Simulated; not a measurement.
# Tb4Ge8Pt4, PBE: a self-consistent calculation at fixed positions

Program: an electronic-structure code (development build), plane waves with its own PAW datasets. The cell is disordered. It was generated, and needn't be a real material.

## Input

Lengths are in Å, energies in eV and positions fractional. Keys for the starting density, mixing and convergence are left out.

```yaml
crystal:
  lattice:
    - [7.812818, -0.528251, -0.131393]
    - [-1.732502, 5.713111, -0.834367]
    - [0.919138, -0.877773, 7.194414]
  atoms:
    - { symbol: Tb, position: [0.408405, 0.900547, 0.950258] }
    - { symbol: Tb, position: [0.668747, 0.91009, 0.578069] }
    - { symbol: Ge, position: [0.959234, 0.579826, 0.283936] }
    - { symbol: Ge, position: [0.598867, 0.803389, 0.195898] }
    - { symbol: Ge, position: [0.521816, 0.488719, 0.716675] }
    - { symbol: Ge, position: [0.125119, 0.137706, 0.526152] }
    - { symbol: Ge, position: [0.164045, 0.786732, 0.582915] }
    - { symbol: Ge, position: [0.398382, 0.002975, 0.394332] }
    - { symbol: Ge, position: [0.9168, 0.946228, 0.274139] }
    - { symbol: Ge, position: [0.348803, 0.500625, 0.473279] }
    - { symbol: Tb, position: [0.852163, 0.128863, 0.993288] }
    - { symbol: Tb, position: [0.983676, 0.657432, 0.913389] }
    - { symbol: Pt, position: [0.609733, 0.407595, 0.999203] }
    - { symbol: Pt, position: [0.261071, 0.541398, 0.173335] }
    - { symbol: Pt, position: [0.244068, 0.221611, 0.847857] }
    - { symbol: Pt, position: [0.80092, 0.41517, 0.551649] }
kpoints:
  mp_grid: { grid: [3, 4, 3], shift: [0.5, 0.5, 0.0] }
magnetization:
  spin_polarized: false
scf:
  occupations: { method: fermi_dirac }
  lower_state_search: "off"
hamiltonian:
  pseudopotentials: { kind: paw }
  xc: pbe
basis:
  ecutwfc: 420
```

## Result

- Free energy: -124208.3790 eV per cell, -7763.0237 eV per atom (its zero depends on the PAW datasets)
- Energy extrapolated to zero smearing: -124206.8400 eV per cell
- Valence electrons: 260
- k-points at the start of the run: 18
- Spin: not polarised

Electrons near each atom are the smooth valence density's integral over a sphere (radii in Å: Tb 1.40, Ge 1.40, Pt 1.40). The spheres may overlap, only waves up to 11 Å⁻¹ are summed, and the values aren't ionic charges.

| Atom | Electrons |
|---|---|
| Tb 1 | 17.06 |
| Tb 2 | 17.10 |
| Ge 3 | 13.32 |
| Ge 4 | 13.48 |
| Ge 5 | 13.34 |
| Ge 6 | 13.34 |
| Ge 7 | 13.31 |
| Ge 8 | 13.18 |
| Ge 9 | 13.38 |
| Ge 10 | 13.26 |
| Tb 11 | 17.07 |
| Tb 12 | 17.03 |
| Pt 13 | 17.08 |
| Pt 14 | 17.20 |
| Pt 15 | 17.13 |
| Pt 16 | 16.99 |

Long-wave Fourier components of the smooth valence density, as its integral over the cell times exp(-iG·r), in electrons:

| h k l | d, Å | Re | Im |
|---|---|---|---|
| 1 0 0 | 7.340 | -5.26 | -5.04 |
| 0 0 1 | 6.999 | 0.80 | 0.36 |
| 0 1 0 | 5.450 | -6.09 | 15.3 |
| 1 -1 0 | 5.294 | -0.33 | 4.36 |
| 1 0 1 | 5.115 | 0.35 | -1.58 |
| 1 0 -1 | 5.017 | -7.11 | 16.3 |
| 0 1 -1 | 4.984 | -26.4 | -3.00 |
| 1 -1 1 | 4.908 | 18.4 | 9.63 |
| 0 1 1 | 3.837 | 14.9 | -7.42 |
| 1 1 0 | 3.813 | 0.62 | 0.04 |
| 1 -1 -1 | 3.761 | -28.6 | -9.45 |
| 2 0 0 | 3.670 | -2.28 | 13.7 |
| 2 -1 0 | 3.656 | -7.83 | -25.8 |
| 1 1 -1 | 3.625 | -10.2 | 0.19 |

This state isn't known to be the ground state.
